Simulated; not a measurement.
# Pt2Ba2, r2SCAN: a self-consistent calculation at fixed positions

Program: an electronic-structure code (development build), plane waves with its own PAW datasets. The cell matches entry 4113101 of the Crystallography Open Database, at 0.997 times its volume per atom.

## Input

Lengths are in Å, energies in eV and positions fractional. Keys for the starting density, mixing and convergence are left out.

```yaml
crystal:
  lattice:
    - [2.526222, 4.375545, 0.0]
    - [-2.526222, 4.375545, 0.0]
    - [0.0, 0.0, 5.415118]
  atoms:
    - { symbol: Pt, position: [0.0, 0.0, 0.0] }
    - { symbol: Pt, position: [0.0, 0.0, 0.5] }
    - { symbol: Ba, position: [0.3333, 0.3334, 0.25] }
    - { symbol: Ba, position: [0.6666, 0.6667, 0.75] }
kpoints:
  mp_grid: { grid: [4, 4, 4], shift: [0.0, 0.0, 0.0] }
magnetization:
  spin_polarized: false
scf:
  occupations: { method: fermi_dirac, width: 0.0145 }
  lower_state_search: "off"
hamiltonian:
  pseudopotentials: { kind: paw }
  xc: r2scan
basis:
  ecutwfc: 500
```

## Result

- Free energy: -37006.0219 eV per cell, -9251.5055 eV per atom (its zero depends on the PAW datasets)
- Energy extrapolated to zero smearing: -37006.0214 eV per cell
- Valence electrons: 56
- k-points at the start of the run: 21
- Spin: not polarised

Electrons near each atom are the smooth valence density's integral over a sphere (radii in Å: Pt 1.40, Ba 1.40). The spheres may overlap, only waves up to 11 Å⁻¹ are summed, and the values aren't ionic charges.

| Atom | Electrons |
|---|---|
| Pt 1 | 17.06 |
| Pt 2 | 17.06 |
| Ba 3 | 7.42 |
| Ba 4 | 7.42 |

Long-wave Fourier components of the smooth valence density, as its integral over the cell times exp(-iG·r), in electrons:

| h k l | d, Å | Re | Im |
|---|---|---|---|
| 1 1 0 | 4.375 | 22.8 | 0.00 |
| 0 1 0 | 4.375 | 22.8 | 0.00 |
| 1 0 0 | 4.375 | 22.8 | 0.00 |
| 1 1 1 | 3.403 | 7.33 | 0.00 |
| 1 1 -1 | 3.403 | -7.33 | 0.00 |
| 0 1 1 | 3.403 | -7.33 | 0.00 |
| 0 1 -1 | 3.403 | 7.33 | 0.00 |
| 1 0 1 | 3.403 | -7.33 | 0.00 |
| 1 0 -1 | 3.403 | 7.33 | 0.00 |
| 0 0 2 | 2.708 | 14.0 | 0.00 |
| 1 2 0 | 2.526 | 22.6 | 0.00 |
| 2 1 0 | 2.526 | 22.6 | 0.00 |
| 1 -1 0 | 2.526 | 22.6 | 0.00 |
| 1 1 2 | 2.302 | 17.8 | 0.00 |

This state isn't known to be the ground state.
